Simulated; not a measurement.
# Y4F4S4, a composed functional: a self-consistent calculation at fixed positions

Program: an electronic-structure code (development build), plane waves with its own PAW datasets. The cell is strained, with displaced atoms. It was generated, and needn't be a real material.

## Input

Lengths are in Å, energies in eV and positions fractional. Keys for the starting density, mixing and convergence are left out.

```yaml
crystal:
  lattice:
    - [4.033017, -0.027948, -0.009881]
    - [-2.040712, 3.511514, -0.005735]
    - [-0.040607, -0.050658, 16.344782]
  atoms:
    - { symbol: "Y", position: [0.0494, 0.007979, 0.997207] }
    - { symbol: "Y", position: [0.976341, 0.970912, 0.495286] }
    - { symbol: F, position: [0.072258, 0.077362, 0.25051] }
    - { symbol: F, position: [0.978089, 0.018034, 0.743753] }
    - { symbol: "Y", position: [0.352829, 0.703871, 0.24393] }
    - { symbol: "Y", position: [0.6468, 0.335071, 0.758415] }
    - { symbol: F, position: [0.250816, 0.659171, 0.752071] }
    - { symbol: F, position: [0.651113, 0.277153, 0.235206] }
    - { symbol: S, position: [0.290509, 0.684151, 0.095087] }
    - { symbol: S, position: [0.633547, 0.282064, 0.589655] }
    - { symbol: S, position: [0.288455, 0.648413, 0.425865] }
    - { symbol: S, position: [0.717781, 0.417312, 0.904525] }
kpoints:
  mp_grid: { grid: [5, 5, 2], shift: [0.0, 0.0, 0.0] }
magnetization:
  spin_polarized: false
scf:
  occupations: { method: fermi_dirac, width: 0.0705 }
  lower_state_search: "off"
hamiltonian:
  pseudopotentials: { kind: paw }
  xc:
    exchange: { pbe: { weight: 1.0, kappa: 0.833, mu: 0.1571 } }
    correlation: pbesol
basis:
  ecutwfc: 420
```

## Result

- Free energy: -22075.7339 eV per cell, -1839.6445 eV per atom (its zero depends on the PAW datasets)
- Energy extrapolated to zero smearing: -22075.7299 eV per cell
- Valence electrons: 96
- k-points at the start of the run: 26
- Spin: not polarised

Electrons near each atom are the smooth valence density's integral over a sphere (radii in Å: Y 1.40, F 0.96, S 1.32). The spheres may overlap, only waves up to 11 Å⁻¹ are summed, and the values aren't ionic charges.

| Atom | Electrons |
|---|---|
| Y 1 | 8.85 |
| Y 2 | 8.94 |
| F 3 | 6.76 |
| F 4 | 6.74 |
| Y 5 | 9.04 |
| Y 6 | 9.00 |
| F 7 | 6.76 |
| F 8 | 6.79 |
| S 9 | 5.48 |
| S 10 | 5.38 |
| S 11 | 5.51 |
| S 12 | 5.52 |

Long-wave Fourier components of the smooth valence density, as its integral over the cell times exp(-iG·r), in electrons:

| h k l | d, Å | Re | Im |
|---|---|---|---|
| 0 0 1 | 16.344 | 0.80 | 0.44 |
| 0 0 2 | 8.172 | -17.4 | -1.03 |
| 0 0 3 | 5.448 | -5.88 | -0.44 |
| 0 0 4 | 4.086 | 42.2 | 4.43 |
| 1 -1 0 | 3.515 | 0.58 | -3.12 |
| 0 1 0 | 3.497 | 7.11 | -2.09 |
| 1 0 0 | 3.473 | 7.56 | -4.62 |
| 1 -1 -1 | 3.437 | -7.90 | -3.86 |
| 1 -1 1 | 3.435 | 6.67 | -1.80 |
| 0 1 -1 | 3.424 | -5.34 | 2.96 |
| 0 1 1 | 3.416 | 1.91 | -3.67 |
| 1 0 -1 | 3.402 | 8.77 | -4.56 |
| 1 0 1 | 3.392 | -8.29 | 1.64 |
| 0 0 5 | 3.269 | 3.37 | -1.23 |

This state isn't known to be the ground state.
